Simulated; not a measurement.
# EuH2, r2SCAN: a self-consistent calculation at fixed positions

Program: an electronic-structure code (development build), plane waves with its own PAW datasets. The cell is a known structure type with other elements put in, at an estimated volume. It was generated, and needn't be a real material.

## Input

Lengths are in Å, energies in eV and positions fractional. Keys for the starting density, mixing and convergence are left out.

```yaml
crystal:
  lattice:
    - [-2.127717, 2.127717, 2.610346]
    - [2.127717, -2.127717, 2.610346]
    - [2.127717, 2.127717, -2.610346]
  atoms:
    - { symbol: Eu, position: [0.0, 0.0, 0.0] }
    - { symbol: H, position: [0.75, 0.25, 0.5] }
    - { symbol: H, position: [0.25, 0.75, 0.5] }
kpoints:
  mp_grid: { grid: [6, 6, 6], shift: [0.5, 0.5, 0.5] }
magnetization:
  spin_polarized: false
scf:
  occupations: { method: fermi_dirac }
  lower_state_search: standard
hamiltonian:
  pseudopotentials: { kind: paw }
  xc: r2scan
basis:
  ecutwfc: 500
```

## Result

- Free energy: -8806.5427 eV per cell, -2935.5142 eV per atom (its zero depends on the PAW datasets)
- Energy extrapolated to zero smearing: -8806.4739 eV per cell
- Valence electrons: 19
- k-points at the start of the run: 108 (the crystal's symmetry wasn't imposed)
- Spin: not polarised

Electrons near each atom are the smooth valence density's integral over a sphere (radii in Å: Eu 1.40, H 0.66). The spheres may overlap, only waves up to 11 Å⁻¹ are summed, and the values aren't ionic charges.

| Atom | Electrons |
|---|---|
| Eu 1 | 14.62 |
| H 2 | 0.65 |
| H 3 | 0.65 |

Long-wave Fourier components of the smooth valence density, as its integral over the cell times exp(-iG·r), in electrons:

| h k l | d, Å | Re | Im |
|---|---|---|---|
| 0 1 0 | 3.299 | 10.4 | 0.00 |
| 0 1 -1 | 3.299 | 10.4 | 0.00 |
| 1 0 0 | 3.299 | 10.4 | 0.00 |
| 1 0 -1 | 3.299 | 10.4 | 0.00 |
| 0 0 1 | 3.009 | 8.06 | 0.00 |
| 1 -1 0 | 3.009 | 8.06 | 0.00 |
| 1 1 -1 | 2.610 | 7.05 | 0.00 |
| 1 -1 1 | 2.128 | 7.64 | 0.00 |
| 1 -1 -1 | 2.128 | 7.64 | 0.00 |
| 0 2 -1 | 1.972 | 6.76 | 0.00 |
| 1 1 0 | 1.972 | 6.77 | 0.00 |
| 1 1 -2 | 1.972 | 6.76 | 0.00 |
| 2 0 -1 | 1.972 | 6.76 | 0.00 |
| 0 1 1 | 1.788 | 4.88 | 0.00 |

This state isn't known to be the ground state.
